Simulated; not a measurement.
# NaBr6YCs2, a composed functional: a self-consistent calculation at fixed positions

Program: an electronic-structure code (development build), plane waves with its own PAW datasets. The cell is a slab in vacuum. It was generated, and needn't be a real material.

## Input

Lengths are in Å, energies in eV and positions fractional. Keys for the starting density, mixing and convergence are left out.

```yaml
crystal:
  lattice:
    - [8.140866, 0.0, 0.0]
    - [4.126891, -6.990659, 0.0]
    - [0.0, 0.0, 13.800801]
  atoms:
    - { symbol: Na, position: [0.56473, 0.542667, 0.074733] }
    - { symbol: Br, position: [0.141848, 0.459201, 0.424844] }
    - { symbol: Br, position: [0.345605, 0.400221, 0.16405] }
    - { symbol: Br, position: [0.348943, 0.87963, 0.178553] }
    - { symbol: Br, position: [0.117269, 0.986967, 0.415157] }
    - { symbol: Br, position: [0.56099, 0.012753, 0.420228] }
    - { symbol: Br, position: [0.903992, 0.332063, 0.169848] }
    - { symbol: "Y", position: [0.210646, 0.204978, 0.31869] }
    - { symbol: Cs, position: [0.565188, 0.536044, 0.426103] }
    - { symbol: Cs, position: [0.873753, 0.837354, 0.186468] }
kpoints:
  mp_grid: { grid: [3, 3, 1], shift: [0.5, 0.5, 0.0] }
magnetization:
  spin_polarized: false
scf:
  occupations: { method: fermi_dirac }
  lower_state_search: "off"
hamiltonian:
  pseudopotentials: { kind: paw }
  xc: { exchange: slater, correlation: lyp }
basis:
  ecutwfc: 420
```

## Result

- Free energy: -31969.1887 eV per cell, -3196.9189 eV per atom (its zero depends on the PAW datasets)
- Energy extrapolated to zero smearing: -31969.1887 eV per cell
- Valence electrons: 80
- k-points at the start of the run: 5
- Spin: not polarised

Electrons near each atom are the smooth valence density's integral over a sphere (radii in Å: Na 1.40, Br 1.40, Y 1.40, Cs 1.40). The spheres may overlap, only waves up to 11 Å⁻¹ are summed, and the values aren't ionic charges.

| Atom | Electrons |
|---|---|
| Na 1 | 8.24 |
| Br 2 | 6.19 |
| Br 3 | 6.01 |
| Br 4 | 6.03 |
| Br 5 | 6.07 |
| Br 6 | 6.02 |
| Br 7 | 6.03 |
| Y 8 | 8.99 |
| Cs 9 | 6.63 |
| Cs 10 | 6.63 |

Long-wave Fourier components of the smooth valence density, as its integral over the cell times exp(-iG·r), in electrons:

| h k l | d, Å | Re | Im |
|---|---|---|---|
| 0 0 1 | 13.801 | -9.00 | -52.7 |
| 1 1 0 | 7.060 | -1.98 | -10.4 |
| 1 0 0 | 7.010 | -6.10 | -11.0 |
| 0 1 0 | 6.991 | -5.52 | -5.31 |
| 0 0 2 | 6.900 | -2.04 | 0.75 |
| 1 1 1 | 6.285 | 2.18 | 3.01 |
| 1 1 -1 | 6.285 | 15.1 | -5.51 |
| 1 0 1 | 6.250 | -12.5 | 8.68 |
| 1 0 -1 | 6.250 | 5.90 | 7.82 |
| 0 1 1 | 6.236 | -13.1 | 5.66 |
| 0 1 -1 | 6.236 | -2.88 | 4.37 |
| 1 1 2 | 4.935 | 8.16 | -10.9 |
| 1 1 -2 | 4.935 | 7.59 | 8.66 |
| 1 0 2 | 4.918 | 0.29 | 8.54 |

This state isn't known to be the ground state.
